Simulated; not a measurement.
# NiH3, PBE: a self-consistent calculation at fixed positions

Program: an electronic-structure code (development build), plane waves with its own PAW datasets. The system is an isolated atom, molecule or cluster in a periodic box.

## Input

Lengths are in Å, energies in eV and positions fractional. Keys for the starting density, mixing and convergence are left out.

```yaml
crystal:
  lattice:
    - [9.540209, 0.0, 0.0]
    - [0.0, 10.4662, 0.0]
    - [0.0, 0.0, 10.783604]
  atoms:
    - { symbol: Ni, position: [0.525827594, 0.461473687, 0.500311668], spin: 2 }
    - { symbol: H, position: [0.560409299, 0.400698176, 0.38890403] }
    - { symbol: H, position: [0.439590701, 0.405455829, 0.61109597] }
    - { symbol: H, position: [0.555460012, 0.599301824, 0.525956122] }
kpoints:
  mp_grid: { grid: [1, 1, 1], shift: [0.0, 0.0, 0.0] }
magnetization:
  spin_polarized: true
scf:
  occupations: { method: cold, width: 0.0277 }
hamiltonian:
  pseudopotentials: { kind: paw }
  xc: pbe
basis:
  ecutwfc: 420
```

## Result

- Free energy: -5882.2324 eV per cell, -1470.5581 eV per atom (its zero depends on the PAW datasets)
- Energy extrapolated to zero smearing: -5882.2324 eV per cell
- Valence electrons: 21
- k-points at the start of the run: 1
- Spin: collinear
- Total spin moment of the cell: about 1.0 μB

Electrons near each atom are the smooth valence density's integral over a sphere (radii in Å: Ni 1.38, H 0.66). The spheres may overlap, only waves up to 11 Å⁻¹ are summed, and the values aren't ionic charges. The spin moments are the program's own, from other spheres that don't overlap.

| Atom | Electrons | Spin moment, μB |
|---|---|---|
| Ni 1 | 17.74 | 0.32 |
| H 2 | 0.73 | 0.11 |
| H 3 | 0.61 | 0.10 |
| H 4 | 0.63 | -0.03 |

Long-wave Fourier components of the smooth valence density, as its integral over the cell times exp(-iG·r), in electrons:

| h k l | d, Å | Re | Im |
|---|---|---|---|
| 0 0 1 | 10.784 | -19.9 | 0.19 |
| 0 1 0 | 10.466 | -19.4 | -4.73 |
| 1 0 0 | 9.540 | -19.8 | 3.12 |
| 0 1 1 | 7.510 | 18.3 | 4.18 |
| 0 1 -1 | 7.510 | 18.6 | 4.51 |
| 1 0 1 | 7.145 | 19.3 | -3.20 |
| 1 0 -1 | 7.145 | 18.4 | -2.86 |
| 1 1 0 | 7.051 | 18.8 | 1.58 |
| 1 -1 0 | 7.051 | 17.8 | -7.36 |
| 1 1 1 | 5.901 | -18.2 | -1.45 |
| 1 1 -1 | 5.901 | -17.8 | -1.18 |
| 1 -1 1 | 5.901 | -17.5 | 7.38 |
| 1 -1 -1 | 5.901 | -16.6 | 6.51 |
| 0 0 2 | 5.392 | 17.3 | -0.33 |

This state isn't known to be the ground state.
